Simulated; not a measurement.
# RuTi, HSE06: a self-consistent calculation at fixed positions

Program: an electronic-structure code (development build), plane waves with its own PAW datasets. The cell is strained, with displaced atoms. It was generated, and needn't be a real material.

## Input

Lengths are in Å, energies in eV and positions fractional. Keys for the starting density, mixing and convergence are left out.

```yaml
crystal:
  lattice:
    - [3.114954, -0.002602, 0.00457]
    - [-0.002602, 3.111176, 0.001582]
    - [0.00457, 0.001582, 3.117469]
  atoms:
    - { symbol: Ru, position: [0.998782, 0.996435, 0.993838] }
    - { symbol: Ti, position: [0.508958, 0.48521, 0.501268] }
kpoints:
  mp_grid: { grid: [4, 4, 4], shift: [0, 0, 0] }
magnetization:
  spin_polarized: false
scf:
  occupations: { method: fermi_dirac, width: 0.1231 }
hamiltonian:
  pseudopotentials: { kind: paw }
  xc: hse06
basis:
  ecutwfc: 420
```

## Result

The hybrid ran on the mesh above. Its free energy and density were then corrected to a 6×6×6 mesh, by adding the change that a PBE run showed between the two meshes.

- Free energy: -8381.2405 eV per cell, -4190.6202 eV per atom (its zero depends on the PAW datasets)
- Valence electrons: 28
- k-points at the start of the run: 36
- Spin: not polarised

Electrons near each atom are the smooth valence density's integral over a sphere (radii in Å: Ru 1.40, Ti 1.40). The spheres may overlap, only waves up to 11 Å⁻¹ are summed, and the values aren't ionic charges.

| Atom | Electrons |
|---|---|
| Ru 1 | 15.28 |
| Ti 2 | 11.02 |

Long-wave Fourier components of the smooth valence density, as its integral over the cell times exp(-iG·r), in electrons:

| h k l | d, Å | Re | Im |
|---|---|---|---|
| 0 0 1 | 3.118 | 2.57 | 0.45 |
| 1 0 0 | 3.115 | 2.58 | 0.50 |
| 0 1 0 | 3.111 | 2.58 | -0.47 |
| 1 0 1 | 2.207 | 12.0 | -0.03 |
| 0 1 1 | 2.203 | 11.9 | 0.86 |
| 1 -1 0 | 2.203 | 11.9 | -0.89 |
| 0 1 -1 | 2.201 | 11.9 | 0.42 |
| 1 0 -1 | 2.200 | 11.9 | -0.46 |
| 1 1 0 | 2.199 | 11.9 | 0.39 |
| 1 -1 1 | 1.800 | 0.65 | 0.75 |
| 1 1 1 | 1.800 | 0.59 | 0.20 |
| 1 -1 -1 | 1.798 | 0.63 | 0.32 |
| 1 1 -1 | 1.795 | 0.59 | -0.22 |
| 0 0 2 | 1.559 | 6.54 | 0.21 |

This state isn't known to be the ground state.
